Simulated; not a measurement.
# LiAlO2SnS2Rb, r2SCAN: a self-consistent calculation at fixed positions

Program: an electronic-structure code (development build), plane waves with its own PAW datasets. The cell is a stack of two films. It was generated, and needn't be a real material.

## Input

Lengths are in Å, energies in eV and positions fractional. Keys for the starting density, mixing and convergence are left out.

```yaml
crystal:
  lattice:
    - [3.482877, -0.019684, 0.001682]
    - [-1.765308, 4.235137, -0.013413]
    - [0.005296, -0.032639, 10.983358]
  atoms:
    - { symbol: Li, position: [0.494519, 0.4037, 0.037991] }
    - { symbol: Al, position: [0.192269, 0.788293, 0.131321] }
    - { symbol: O, position: [0.853256, 0.067607, 0.094684] }
    - { symbol: O, position: [0.594833, 0.572633, 0.19652] }
    - { symbol: Sn, position: [0.264555, 0.228019, 0.342686] }
    - { symbol: S, position: [0.568279, 0.850928, 0.469088] }
    - { symbol: S, position: [0.317397, 0.207116, 0.89378] }
    - { symbol: Rb, position: [0.961585, 0.566401, 0.659433] }
kpoints:
  mp_grid: { grid: [6, 4, 2], shift: [0.0, 0.5, 0.5] }
magnetization:
  spin_polarized: false
scf:
  occupations: { method: methfessel_paxton, width: 0.024 }
  lower_state_search: "off"
hamiltonian:
  pseudopotentials: { kind: paw }
  xc: r2scan
total_charge: 2
basis:
  ecutwfc: 500
```

## Result

- Free energy: -13020.3786 eV per cell, -1627.5473 eV per atom (its zero depends on the PAW datasets)
- Energy extrapolated to zero smearing: -13020.3787 eV per cell
- Valence electrons: 51
- k-points at the start of the run: 24
- Spin: not polarised

Electrons near each atom are the smooth valence density's integral over a sphere (radii in Å: Li 1.40, Al 1.40, O 0.95, Sn 1.40, S 1.32, Rb 1.40). The spheres may overlap, only waves up to 11 Å⁻¹ are summed, and the values aren't ionic charges.

| Atom | Electrons |
|---|---|
| Li 1 | 4.02 |
| Al 2 | 1.80 |
| O 3 | 5.45 |
| O 4 | 5.59 |
| Sn 5 | 11.84 |
| S 6 | 5.04 |
| S 7 | 4.89 |
| Rb 8 | 7.43 |

Long-wave Fourier components of the smooth valence density, as its integral over the cell times exp(-iG·r), in electrons:

| h k l | d, Å | Re | Im |
|---|---|---|---|
| 0 0 1 | 10.983 | -1.52 | -13.0 |
| 0 0 2 | 5.492 | -2.20 | -0.69 |
| 0 1 0 | 4.225 | -1.91 | -8.25 |
| 0 1 -1 | 3.951 | 7.25 | -0.06 |
| 0 1 1 | 3.936 | -4.60 | -6.52 |
| 0 0 3 | 3.661 | 5.66 | -3.68 |
| 0 1 -2 | 3.358 | -4.17 | -5.07 |
| 0 1 2 | 3.339 | 17.6 | 6.48 |
| 1 -1 0 | 3.233 | 13.4 | -1.16 |
| 1 0 0 | 3.207 | -3.07 | -2.90 |
| 1 -1 1 | 3.104 | 7.15 | -12.5 |
| 1 -1 -1 | 3.099 | -0.32 | 14.2 |
| 1 0 -1 | 3.080 | 0.52 | -1.92 |
| 1 0 1 | 3.078 | -2.94 | 10.9 |

This state isn't known to be the ground state.
